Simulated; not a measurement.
# CaAl2Ge2, a composed functional: a self-consistent calculation at fixed positions

Program: an electronic-structure code (development build), plane waves with its own PAW datasets. The cell is a known structure type with other elements put in, then strained and with its atoms displaced. It was generated, and needn't be a real material.

## Input

Lengths are in Å, energies in eV and positions fractional. Keys for the starting density, mixing and convergence are left out.

```yaml
crystal:
  lattice:
    - [2.135646, 3.637523, -0.014082]
    - [-2.125475, 3.631651, -0.045067]
    - [0.053605, -0.059079, 7.276258]
  atoms:
    - { symbol: Ca, position: [0.995454, 0.970634, 0.003251] }
    - { symbol: Al, position: [0.304893, 0.371018, 0.63916] }
    - { symbol: Al, position: [0.677354, 0.649947, 0.357929] }
    - { symbol: Ge, position: [0.308504, 0.303825, 0.269667] }
    - { symbol: Ge, position: [0.681486, 0.662772, 0.747137] }
kpoints:
  mp_grid: { grid: [3, 3, 2], shift: [0, 0, 0] }
magnetization:
  spin_polarized: false
scf:
  occupations: { method: fermi_dirac, width: 0.0449 }
hamiltonian:
  pseudopotentials: { kind: paw }
  xc:
    exchange: hjs_pbesol
    correlation: pbesol
    exx: { coeff: 0.161, omega: 0.256 }
basis:
  ecutwfc: 420
```

## Result

The hybrid ran on the mesh above. Its free energy and density were then corrected to a 5×5×3 mesh, by adding the change that a PBEsol run showed between the two meshes.

- Free energy: -11378.1404 eV per cell, -2275.6281 eV per atom (its zero depends on the PAW datasets)
- Valence electrons: 44
- k-points at the start of the run: 10
- Spin: not polarised

Electrons near each atom are the smooth valence density's integral over a sphere (radii in Å: Ca 1.40, Al 1.40, Ge 1.40). The spheres may overlap, only waves up to 11 Å⁻¹ are summed, and the values aren't ionic charges.

| Atom | Electrons |
|---|---|
| Ca 1 | 8.42 |
| Al 2 | 2.03 |
| Al 3 | 2.03 |
| Ge 4 | 13.18 |
| Ge 5 | 13.13 |

Long-wave Fourier components of the smooth valence density, as its integral over the cell times exp(-iG·r), in electrons:

| h k l | d, Å | Re | Im |
|---|---|---|---|
| 0 0 1 | 7.275 | 4.04 | -0.09 |
| 1 0 0 | 3.680 | -2.68 | -0.12 |
| 0 1 0 | 3.671 | -4.06 | 0.28 |
| 0 0 2 | 3.638 | -15.1 | 1.98 |
| 1 1 0 | 3.634 | -8.77 | -0.58 |
| 0 1 -1 | 3.305 | 24.5 | 4.26 |
| 1 0 1 | 3.290 | -11.1 | 0.53 |
| 1 0 -1 | 3.278 | 24.6 | 1.89 |
| 1 1 -1 | 3.272 | -6.90 | -1.31 |
| 0 1 1 | 3.250 | -10.6 | 0.00 |
| 1 1 1 | 3.230 | 21.2 | 2.47 |
| 0 1 -2 | 2.611 | 10.3 | 2.15 |
| 1 0 2 | 2.593 | 13.7 | -0.77 |
| 1 1 -2 | 2.592 | 17.6 | 4.50 |

This state isn't known to be the ground state.
